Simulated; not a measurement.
# In4Au2Sr2, r2SCAN: a self-consistent calculation at fixed positions

Program: an electronic-structure code (development build), plane waves with its own PAW datasets. The cell is a known structure type with other elements put in, then strained and with its atoms displaced. It was generated, and needn't be a real material.

## Input

Lengths are in Å, energies in eV and positions fractional. Keys for the starting density, mixing and convergence are left out.

```yaml
crystal:
  lattice:
    - [4.919861, 0.096895, 0.157685]
    - [2.345827, -5.258712, 0.149184]
    - [-0.262499, 0.099437, -8.190779]
  atoms:
    - { symbol: In, position: [0.349291, 0.266015, 0.941498] }
    - { symbol: In, position: [0.625691, 0.734198, 0.446473] }
    - { symbol: In, position: [0.643978, 0.71844, 0.042012] }
    - { symbol: In, position: [0.370566, 0.281592, 0.560162] }
    - { symbol: Au, position: [0.800656, 0.408546, 0.747657] }
    - { symbol: Au, position: [0.204891, 0.577178, 0.245002] }
    - { symbol: Sr, position: [0.080057, 0.854545, 0.744208] }
    - { symbol: Sr, position: [0.915082, 0.158582, 0.250929] }
kpoints:
  mp_grid: { grid: [4, 4, 3], shift: [0.5, 0.5, 0.0] }
magnetization:
  spin_polarized: false
scf:
  occupations: { method: fermi_dirac }
  lower_state_search: "off"
hamiltonian:
  pseudopotentials: { kind: paw }
  xc: r2scan
basis:
  ecutwfc: 500
```

## Result

- Free energy: -55889.0340 eV per cell, -6986.1293 eV per atom (its zero depends on the PAW datasets)
- Energy extrapolated to zero smearing: -55888.9796 eV per cell
- Valence electrons: 110
- k-points at the start of the run: 24
- Spin: not polarised

Electrons near each atom are the smooth valence density's integral over a sphere (radii in Å: In 1.40, Au 1.40, Sr 1.40). The spheres may overlap, only waves up to 11 Å⁻¹ are summed, and the values aren't ionic charges.

| Atom | Electrons |
|---|---|
| In 1 | 11.44 |
| In 2 | 11.42 |
| In 3 | 11.42 |
| In 4 | 11.45 |
| Au 5 | 17.88 |
| Au 6 | 17.83 |
| Sr 7 | 8.05 |
| Sr 8 | 8.02 |

Long-wave Fourier components of the smooth valence density, as its integral over the cell times exp(-iG·r), in electrons:

| h k l | d, Å | Re | Im |
|---|---|---|---|
| 0 0 1 | 8.176 | 0.22 | 1.63 |
| 0 1 0 | 5.303 | -25.7 | -1.60 |
| 1 0 0 | 4.529 | -5.25 | -0.40 |
| 0 1 -1 | 4.505 | -18.0 | -0.83 |
| 0 1 1 | 4.394 | 16.9 | 0.98 |
| 1 1 0 | 4.385 | -7.05 | -0.63 |
| 0 0 2 | 4.088 | -12.0 | -0.74 |
| 1 0 -1 | 4.045 | 13.5 | -0.41 |
| 1 1 -1 | 3.980 | -15.5 | -0.76 |
| 1 0 1 | 3.883 | -10.7 | -0.56 |
| 1 1 1 | 3.757 | 11.4 | -0.81 |
| 0 1 -2 | 3.281 | 12.7 | 0.96 |
| 0 1 2 | 3.196 | 11.4 | 4.25 |
| 1 0 -2 | 3.110 | -30.7 | 1.74 |

This state isn't known to be the ground state.
